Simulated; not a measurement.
# Sn2Al2Sr3, PBE with spin-orbit coupling: a self-consistent calculation at fixed positions

Program: an electronic-structure code (development build), plane waves with its own PAW datasets. The cell is strained, with displaced atoms. It was generated, and needn't be a real material.

## Input

Lengths are in Å, energies in eV and positions fractional. Keys for the starting density, mixing and convergence are left out.

```yaml
crystal:
  lattice:
    - [0.028455, 0.043312, 4.924767]
    - [4.473687, 0.005846, 0.025698]
    - [2.235576, 9.995606, -2.362828]
  atoms:
    - { symbol: Sn, position: [0.358354, 0.647216, 0.71177] }
    - { symbol: Sn, position: [0.63312, 0.366406, 0.276289] }
    - { symbol: Al, position: [0.449884, 0.076134, 0.868821] }
    - { symbol: Al, position: [0.559635, 0.932894, 0.128362] }
    - { symbol: Sr, position: [0.004603, 0.509864, 0.995357] }
    - { symbol: Sr, position: [0.190766, 0.812846, 0.368841] }
    - { symbol: Sr, position: [0.81555, 0.160245, 0.639853] }
kpoints:
  mp_grid: { grid: [4, 4, 2], shift: [0.5, 0.5, 0.0] }
magnetization:
  noncollinear: true
  spin_orbit: true
scf:
  occupations: { method: fermi_dirac }
hamiltonian:
  pseudopotentials: { kind: paw_fr }
  xc: pbe
basis:
  ecutwfc: 420
```

## Result

- Free energy: -23765.8721 eV per cell, -3395.1246 eV per atom (its zero depends on the PAW datasets)
- Energy extrapolated to zero smearing: -23765.8362 eV per cell
- Valence electrons: 64
- k-points at the start of the run: 16
- Spin: spinor wavefunctions, with every site's spin moment under 0.01 μB

Electrons near each atom are the smooth valence density's integral over a sphere (radii in Å: Sn 1.40, Al 1.40, Sr 1.40). The spheres may overlap, only waves up to 11 Å⁻¹ are summed, and the values aren't ionic charges.

| Atom | Electrons |
|---|---|
| Sn 1 | 12.38 |
| Sn 2 | 12.37 |
| Al 3 | 2.04 |
| Al 4 | 2.05 |
| Sr 5 | 8.00 |
| Sr 6 | 8.02 |
| Sr 7 | 8.03 |

Long-wave Fourier components of the smooth valence density, as its integral over the cell times exp(-iG·r), in electrons:

| h k l | d, Å | Re | Im |
|---|---|---|---|
| 0 0 1 | 10.013 | -4.58 | 0.43 |
| 0 0 2 | 5.007 | -15.8 | -1.05 |
| 1 0 0 | 4.801 | -5.16 | -0.60 |
| 1 0 -1 | 4.762 | -3.30 | -0.10 |
| 0 1 1 | 4.368 | -12.4 | 0.51 |
| 0 1 0 | 4.364 | -11.4 | 1.41 |
| 1 0 1 | 3.996 | 11.3 | 1.69 |
| 1 0 -2 | 3.930 | 11.7 | -1.76 |
| 0 1 2 | 3.720 | 1.61 | 0.26 |
| 0 1 -1 | 3.712 | 1.06 | -2.14 |
| 0 0 3 | 3.338 | 22.9 | 0.88 |
| 1 1 0 | 3.330 | 21.5 | 0.92 |
| 1 -1 -1 | 3.292 | 21.3 | -0.21 |
| 1 1 1 | 3.173 | -16.1 | 0.02 |

This state isn't known to be the ground state.
